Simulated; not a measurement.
# Nb2P8, PBE: a self-consistent calculation at fixed positions

Program: an electronic-structure code (development build), plane waves with its own PAW datasets. The cell is a known structure type with other elements put in, at an estimated volume. It was generated, and needn't be a real material.

## Input

Lengths are in Å, energies in eV and positions fractional. Keys for the starting density, mixing and convergence are left out.

```yaml
crystal:
  lattice:
    - [5.368907, 0.0, 0.0]
    - [0.0, 5.368907, 0.0]
    - [0.0, 0.0, 5.612049]
  atoms:
    - { symbol: Nb, position: [0.0, 0.0, 0.2245] }
    - { symbol: Nb, position: [0.0, 0.0, 0.7245] }
    - { symbol: P, position: [0.144, 0.328, 0.0] }
    - { symbol: P, position: [0.672, 0.144, 0.0] }
    - { symbol: P, position: [0.856, 0.672, 0.0] }
    - { symbol: P, position: [0.328, 0.856, 0.0] }
    - { symbol: P, position: [0.856, 0.328, 0.5] }
    - { symbol: P, position: [0.328, 0.144, 0.5] }
    - { symbol: P, position: [0.144, 0.672, 0.5] }
    - { symbol: P, position: [0.672, 0.856, 0.5] }
kpoints:
  mp_grid: { grid: [4, 4, 3], shift: [0.5, 0.5, 0.0] }
magnetization:
  spin_polarized: false
scf:
  occupations: { method: gaussian, width: 0.0207 }
  lower_state_search: "off"
hamiltonian:
  pseudopotentials: { kind: paw }
  xc: pbe
basis:
  ecutwfc: 420
```

## Result

- Free energy: -15145.9497 eV per cell, -1514.5950 eV per atom (its zero depends on the PAW datasets)
- Energy extrapolated to zero smearing: -15145.9484 eV per cell
- Valence electrons: 66
- k-points at the start of the run: 6
- Spin: not polarised

Electrons near each atom are the smooth valence density's integral over a sphere (radii in Å: Nb 1.40, P 1.39). The spheres may overlap, only waves up to 11 Å⁻¹ are summed, and the values aren't ionic charges.

| Atom | Electrons |
|---|---|
| Nb 1 | 12.57 |
| Nb 2 | 12.57 |
| P 3 | 4.70 |
| P 4 | 4.70 |
| P 5 | 4.70 |
| P 6 | 4.70 |
| P 7 | 4.70 |
| P 8 | 4.70 |
| P 9 | 4.70 |
| P 10 | 4.70 |

Long-wave Fourier components of the smooth valence density, as its integral over the cell times exp(-iG·r), in electrons:

| h k l | d, Å | Re | Im |
|---|---|---|---|
| 0 1 0 | 5.369 | 23.1 | 0.00 |
| 1 0 0 | 5.369 | 23.1 | 0.00 |
| 1 1 0 | 3.796 | 11.2 | 0.00 |
| 1 -1 0 | 3.796 | 11.2 | 0.00 |
| 0 0 2 | 2.806 | -0.61 | -4.14 |
| 0 2 0 | 2.684 | 7.96 | 0.00 |
| 2 0 0 | 2.684 | 7.96 | 0.00 |
| 0 1 2 | 2.487 | -9.62 | -3.55 |
| 0 1 -2 | 2.487 | -9.62 | 3.55 |
| 1 0 2 | 2.487 | -9.62 | -3.55 |
| 1 0 -2 | 2.487 | -9.62 | 3.55 |
| 1 2 0 | 2.401 | 9.18 | 0.00 |
| 1 -2 0 | 2.401 | 9.18 | 0.00 |
| 2 1 0 | 2.401 | 9.18 | 0.00 |

This state isn't known to be the ground state.
